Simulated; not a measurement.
# Mn3Rh3As3, r2SCAN: a self-consistent calculation at fixed positions

Program: an electronic-structure code (development build), plane waves with its own PAW datasets. The cell is a slab in vacuum. It was generated, and needn't be a real material.

## Input

Lengths are in Å, energies in eV and positions fractional. Keys for the starting density, mixing and convergence are left out.

```yaml
crystal:
  lattice:
    - [3.700172, 0.0, 0.0]
    - [-0.17884, -6.476403, 0.0]
    - [0.0, 0.0, 15.156109]
  atoms:
    - { symbol: Mn, position: [0.489127, 0.775141, 0.162949] }
    - { symbol: Mn, position: [0.467148, 0.30416, 0.105171] }
    - { symbol: Mn, position: [0.51822, 0.11074, 0.321114] }
    - { symbol: Rh, position: [0.954647, 0.909072, 0.040541] }
    - { symbol: Rh, position: [0.017087, 0.423359, 0.223259] }
    - { symbol: Rh, position: [0.979713, 0.793524, 0.324569] }
    - { symbol: As, position: [0.516277, 0.577902, 0.314259] }
    - { symbol: As, position: [0.017243, 0.569274, 0.078592] }
    - { symbol: As, position: [0.009604, 0.058882, 0.19564] }
kpoints:
  mp_grid: { grid: [5, 3, 1], shift: [0.0, 0.0, 0.0] }
magnetization:
  spin_polarized: false
scf:
  occupations: { method: cold, width: 0.0126 }
  lower_state_search: "off"
hamiltonian:
  pseudopotentials: { kind: paw }
  xc: r2scan
basis:
  ecutwfc: 500
```

## Result

- Free energy: -45542.0332 eV per cell, -5060.2259 eV per atom (its zero depends on the PAW datasets)
- Energy extrapolated to zero smearing: -45542.0330 eV per cell
- Valence electrons: 141
- k-points at the start of the run: 8
- Spin: not polarised

Electrons near each atom are the smooth valence density's integral over a sphere (radii in Å: Mn 1.40, Rh 1.40, As 1.40). The spheres may overlap, only waves up to 11 Å⁻¹ are summed, and the values aren't ionic charges.

| Atom | Electrons |
|---|---|
| Mn 1 | 14.36 |
| Mn 2 | 14.22 |
| Mn 3 | 14.00 |
| Rh 4 | 16.17 |
| Rh 5 | 16.51 |
| Rh 6 | 16.43 |
| As 7 | 14.50 |
| As 8 | 14.42 |
| As 9 | 14.32 |

Long-wave Fourier components of the smooth valence density, as the integral over the cell of the density times exp(-iG·r), in electrons:

| h k l | d, Å | Re | Im |
|---|---|---|---|
| 0 0 1 | 15.156 | 36.4 | -105 |
| 0 0 2 | 7.578 | -34.9 | -25.7 |
| 0 1 0 | 6.476 | -0.21 | 15.0 |
| 0 1 1 | 5.955 | 7.14 | 4.40 |
| 0 1 -1 | 5.955 | -8.47 | -1.12 |
| 0 0 3 | 5.052 | 14.1 | -6.47 |
| 0 1 2 | 4.923 | -2.18 | 9.02 |
| 0 1 -2 | 4.923 | 10.1 | -1.88 |
| 0 1 3 | 3.983 | 11.2 | 15.9 |
| 0 1 -3 | 3.983 | -0.05 | 13.5 |
| 0 0 4 | 3.789 | -9.58 | -33.3 |
| 1 0 0 | 3.699 | 13.5 | 1.10 |
| 1 0 1 | 3.593 | 15.6 | -6.68 |
| 1 0 -1 | 3.593 | 15.9 | 2.19 |

This state isn't known to be the ground state. Spin polarisation was switched off, and a magnetic state may lie much lower.
